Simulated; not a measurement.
# Sr2RuO4, r2SCAN with spin-orbit coupling: a self-consistent calculation at fixed positions

Program: an electronic-structure code (development build), plane waves with its own PAW datasets. The cell matches entry 2001494 of the Crystallography Open Database, at 1.040 times its volume per atom.

## Input

Lengths are in Å, energies in eV and positions fractional. Keys for the starting density, mixing and convergence are left out.

```yaml
crystal:
  lattice:
    - [0.0, 3.919858, 0.0]
    - [3.919858, 0.0, 0.0]
    - [1.959929, 1.959929, -6.456106]
  atoms:
    - { symbol: Sr, position: [0.1468, 0.1468, 0.7064] }
    - { symbol: Sr, position: [0.8532, 0.8532, 0.2936] }
    - { symbol: Ru, position: [0.5, 0.5, 0.0], spin: 2, spin_axis: [0.27896, 0.27896, -0.91889] }
    - { symbol: O, position: [0.5, 0.0, 0.0] }
    - { symbol: O, position: [0.0, 0.5, 0.0] }
    - { symbol: O, position: [0.3389, 0.3389, 0.3222] }
    - { symbol: O, position: [0.6611, 0.6611, 0.6778] }
kpoints:
  mp_grid: { grid: [5, 5, 3], shift: [0.0, 0.0, 0.5] }
magnetization:
  noncollinear: true
  spin_orbit: true
scf:
  occupations: { method: fermi_dirac, width: 0.0211 }
hamiltonian:
  pseudopotentials: { kind: paw_fr }
  xc: r2scan
basis:
  ecutwfc: 500
```

## Result

- Free energy: -15265.9852 eV per cell, -2180.8550 eV per atom (its zero depends on the PAW datasets)
- Energy extrapolated to zero smearing: -15265.9837 eV per cell
- Valence electrons: 60
- k-points at the start of the run: 24
- Spin: spinor wavefunctions
- Total spin moment of the cell: about (0.6, 0.6, -1.8) μB

Electrons near each atom are the smooth valence density's integral over a sphere (radii in Å: Sr 1.40, Ru 1.40, O 0.95). The spheres may overlap, only waves up to 11 Å⁻¹ are summed, and the values aren't ionic charges. The spin moments are the program's own, under a smooth weight round each atom that overlaps its neighbours', so an atom can show some of a neighbour's spin and they needn't add up to the total.

| Atom | Electrons | Spin moment (x, y, z), μB |
|---|---|---|
| Sr 1 | 8.04 | 0.00, 0.00, 0.00 |
| Sr 2 | 8.04 | 0.00, 0.00, 0.00 |
| Ru 3 | 15.67 | 0.35, 0.35, -1.16 |
| O 4 | 5.78 | 0.10, 0.10, -0.32 |
| O 5 | 5.78 | 0.10, 0.10, -0.32 |
| O 6 | 5.65 | 0.03, 0.03, -0.09 |
| O 7 | 5.65 | 0.03, 0.03, -0.09 |

Long-wave Fourier components of the smooth valence density, as its integral over the cell times exp(-iG·r), in electrons:

| h k l | d, Å | Re | Im |
|---|---|---|---|
| 0 0 1 | 6.456 | 16.0 | 0.00 |
| 0 1 0 | 3.751 | -9.52 | 0.00 |
| 0 1 1 | 3.751 | -9.52 | 0.00 |
| 1 0 0 | 3.751 | -9.52 | 0.00 |
| 1 0 1 | 3.751 | -9.52 | 0.00 |
| 0 0 2 | 3.228 | 4.91 | 0.00 |
| 0 1 2 | 2.898 | -8.55 | 0.00 |
| 0 1 -1 | 2.898 | -8.55 | 0.00 |
| 1 0 2 | 2.898 | -8.55 | 0.00 |
| 1 0 -1 | 2.898 | -8.55 | 0.00 |
| 1 1 1 | 2.772 | 17.3 | 0.00 |
| 1 -1 0 | 2.772 | 17.3 | 0.00 |
| 1 1 0 | 2.547 | -5.53 | 0.00 |
| 1 1 2 | 2.547 | -5.53 | 0.00 |

This state isn't known to be the ground state.
